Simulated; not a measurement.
# SnLiCoPt, PBE: a self-consistent calculation at fixed positions

Program: an electronic-structure code (development build), plane waves with its own PAW datasets. The cell is a known structure type with other elements put in, then strained and with its atoms displaced. It was generated, and needn't be a real material.

## Input

Lengths are in Å, energies in eV and positions fractional. Keys for the starting density, mixing and convergence are left out.

```yaml
crystal:
  lattice:
    - [0.092082, 2.958893, 3.03484]
    - [3.26852, -0.063604, 3.190525]
    - [3.153887, 2.999944, 0.05103]
  atoms:
    - { symbol: Sn, position: [0.016628, 0.079876, 0.020053] }
    - { symbol: Li, position: [0.730036, 0.828602, 0.67988] }
    - { symbol: Co, position: [0.566396, 0.451516, 0.537544] }
    - { symbol: Pt, position: [0.306495, 0.310124, 0.177354] }
kpoints:
  mp_grid: { grid: [5, 5, 5], shift: [0.0, 0.5, 0.0] }
magnetization:
  spin_polarized: false
scf:
  occupations: { method: gaussian, width: 0.0101 }
  lower_state_search: "off"
hamiltonian:
  pseudopotentials: { kind: paw }
  xc: pbe
basis:
  ecutwfc: 420
```

## Result

- Free energy: -23877.2811 eV per cell, -5969.3203 eV per atom (its zero depends on the PAW datasets)
- Energy extrapolated to zero smearing: -23877.2810 eV per cell
- Valence electrons: 52
- k-points at the start of the run: 63
- Spin: not polarised

Electrons near each atom are the smooth valence density's integral over a sphere (radii in Å: Sn 1.40, Li 1.40, Co 1.39, Pt 1.40). The spheres may overlap, only waves up to 11 Å⁻¹ are summed, and the values aren't ionic charges.

| Atom | Electrons |
|---|---|
| Sn 1 | 12.60 |
| Li 2 | 3.28 |
| Co 3 | 16.82 |
| Pt 4 | 17.34 |

Long-wave Fourier components of the smooth valence density, as its integral over the cell times exp(-iG·r), in electrons:

| h k l | d, Å | Re | Im |
|---|---|---|---|
| 0 1 0 | 3.689 | -8.52 | -18.8 |
| 1 1 1 | 3.587 | -2.36 | 8.43 |
| 0 0 1 | 3.518 | 0.50 | -7.20 |
| 1 0 0 | 3.453 | -7.82 | -4.89 |
| 0 1 1 | 3.160 | 6.52 | -4.91 |
| 1 1 0 | 3.081 | 9.53 | 2.00 |
| 1 0 1 | 3.010 | 5.56 | -11.7 |
| 1 2 1 | 2.282 | 20.2 | -11.6 |
| 0 1 -1 | 2.191 | 20.1 | -3.50 |
| 1 -1 0 | 2.186 | 21.6 | -3.49 |
| 1 1 2 | 2.173 | 20.9 | -7.98 |
| 1 0 -1 | 2.137 | 22.0 | -7.33 |
| 2 1 1 | 2.117 | 18.1 | -14.9 |
| 0 2 1 | 1.937 | -5.58 | -3.45 |

This state isn't known to be the ground state.
